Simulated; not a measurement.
# Ag8Cd16Au8, r2SCAN: a self-consistent calculation at fixed positions

Program: an electronic-structure code (development build), plane waves with its own PAW datasets. The cell is strained, with displaced atoms. It was generated, and needn't be a real material.

## Input

Lengths are in Å, energies in eV and positions fractional. Keys for the starting density, mixing and convergence are left out.

```yaml
crystal:
  lattice:
    - [-6.62562, 3.364873, 3.100855]
    - [3.352415, -3.440351, 6.356398]
    - [6.501491, 6.546781, -0.065291]
  atoms:
    - { symbol: Ag, position: [0.046534, 0.970939, 0.024849] }
    - { symbol: Ag, position: [0.984727, 0.018916, 0.49716] }
    - { symbol: Ag, position: [0.999825, 0.474077, 0.736391] }
    - { symbol: Ag, position: [0.008398, 0.511368, 0.26098] }
    - { symbol: Ag, position: [0.51726, 0.746385, 0.125008] }
    - { symbol: Ag, position: [0.496382, 0.738852, 0.608595] }
    - { symbol: Ag, position: [0.491733, 0.226785, 0.389334] }
    - { symbol: Ag, position: [0.481877, 0.257925, 0.87939] }
    - { symbol: Cd, position: [0.119597, 0.183307, 0.294739] }
    - { symbol: Cd, position: [0.115865, 0.185842, 0.741436] }
    - { symbol: Cd, position: [0.142275, 0.667792, 0.02449] }
    - { symbol: Cd, position: [0.12095, 0.712109, 0.527775] }
    - { symbol: Cd, position: [0.628674, 0.926457, 0.400089] }
    - { symbol: Cd, position: [0.633798, 0.934487, 0.924219] }
    - { symbol: Cd, position: [0.648897, 0.476824, 0.682763] }
    - { symbol: Cd, position: [0.616812, 0.419294, 0.169344] }
    - { symbol: Cd, position: [0.389415, 0.563098, 0.843303] }
    - { symbol: Cd, position: [0.397805, 0.542872, 0.344354] }
    - { symbol: Cd, position: [0.376459, 0.047611, 0.073802] }
    - { symbol: Cd, position: [0.364062, 0.060753, 0.594632] }
    - { symbol: Cd, position: [0.895073, 0.366513, 0.464249] }
    - { symbol: Cd, position: [0.872201, 0.343555, 0.969791] }
    - { symbol: Cd, position: [0.892514, 0.779238, 0.228356] }
    - { symbol: Cd, position: [0.882452, 0.803187, 0.707954] }
    - { symbol: Au, position: [0.240092, 0.374348, 0.562413] }
    - { symbol: Au, position: [0.264346, 0.4064, 0.079822] }
    - { symbol: Au, position: [0.239144, 0.87154, 0.298787] }
    - { symbol: Au, position: [0.263406, 0.869201, 0.844879] }
    - { symbol: Au, position: [0.74321, 0.146511, 0.193157] }
    - { symbol: Au, position: [0.773117, 0.111519, 0.69766] }
    - { symbol: Au, position: [0.723579, 0.626024, 0.931973] }
    - { symbol: Au, position: [0.728315, 0.626239, 0.462428] }
kpoints:
  mp_grid: { grid: [3, 3, 2], shift: [0.5, 0.0, 0.0] }
magnetization:
  spin_polarized: false
scf:
  occupations: { method: cold, width: 0.1136 }
  lower_state_search: "off"
hamiltonian:
  pseudopotentials: { kind: paw }
  xc: r2scan
basis:
  ecutwfc: 500
```

## Result

- Free energy: -298426.9737 eV per cell, -9325.8429 eV per atom (its zero depends on the PAW datasets)
- Energy extrapolated to zero smearing: -298426.9743 eV per cell
- Valence electrons: 624
- k-points at the start of the run: 10
- Spin: not polarised

Electrons near each atom are the smooth valence density's integral over a sphere (radii in Å: Ag 1.40, Cd 1.40, Au 1.40). The spheres may overlap, only waves up to 11 Å⁻¹ are summed, and the values aren't ionic charges.

| Atom | Electrons |
|---|---|
| Ag 1 | 18.21 |
| Ag 2 | 18.34 |
| Ag 3 | 18.30 |
| Ag 4 | 18.34 |
| Ag 5 | 18.26 |
| Ag 6 | 18.22 |
| Ag 7 | 18.16 |
| Ag 8 | 18.21 |
| Cd 9 | 18.91 |
| Cd 10 | 19.11 |
| Cd 11 | 19.09 |
| Cd 12 | 18.90 |
| Cd 13 | 18.94 |
| Cd 14 | 18.88 |
| Cd 15 | 19.12 |
| Cd 16 | 18.98 |
| Cd 17 | 19.03 |
| Cd 18 | 19.10 |
| Cd 19 | 19.17 |
| Cd 20 | 18.85 |
| Cd 21 | 19.08 |
| Cd 22 | 18.85 |
| Cd 23 | 18.98 |
| Cd 24 | 18.99 |
| Au 25 | 18.08 |
| Au 26 | 18.08 |
| Au 27 | 18.02 |
| Au 28 | 18.15 |
| Au 29 | 18.00 |
| Au 30 | 17.92 |
| Au 31 | 18.16 |
| Au 32 | 18.23 |

Long-wave Fourier components of the smooth valence density, as its integral over the cell times exp(-iG·r), in electrons:

| h k l | d, Å | Re | Im |
|---|---|---|---|
| 0 0 1 | 8.810 | -6.19 | -3.84 |
| 0 1 0 | 7.746 | -16.5 | 13.1 |
| 1 0 0 | 7.502 | -1.14 | -4.94 |
| 1 0 -1 | 6.793 | -14.7 | -7.81 |
| 1 -1 0 | 6.155 | 6.03 | -7.66 |
| 0 1 -1 | 6.075 | -1.21 | 10.1 |
| 0 1 1 | 5.590 | -0.27 | 4.85 |
| 1 -1 -1 | 5.526 | -11.3 | -18.4 |
| 1 0 1 | 5.023 | -23.2 | -4.17 |
| 1 1 0 | 4.852 | -5.07 | -17.1 |
| 1 1 -1 | 4.771 | 0.31 | 11.5 |
| 1 -1 1 | 4.673 | -23.8 | 0.64 |
| 1 0 -2 | 4.413 | -8.71 | 3.94 |
| 0 0 2 | 4.405 | 6.66 | -4.55 |

This state isn't known to be the ground state.
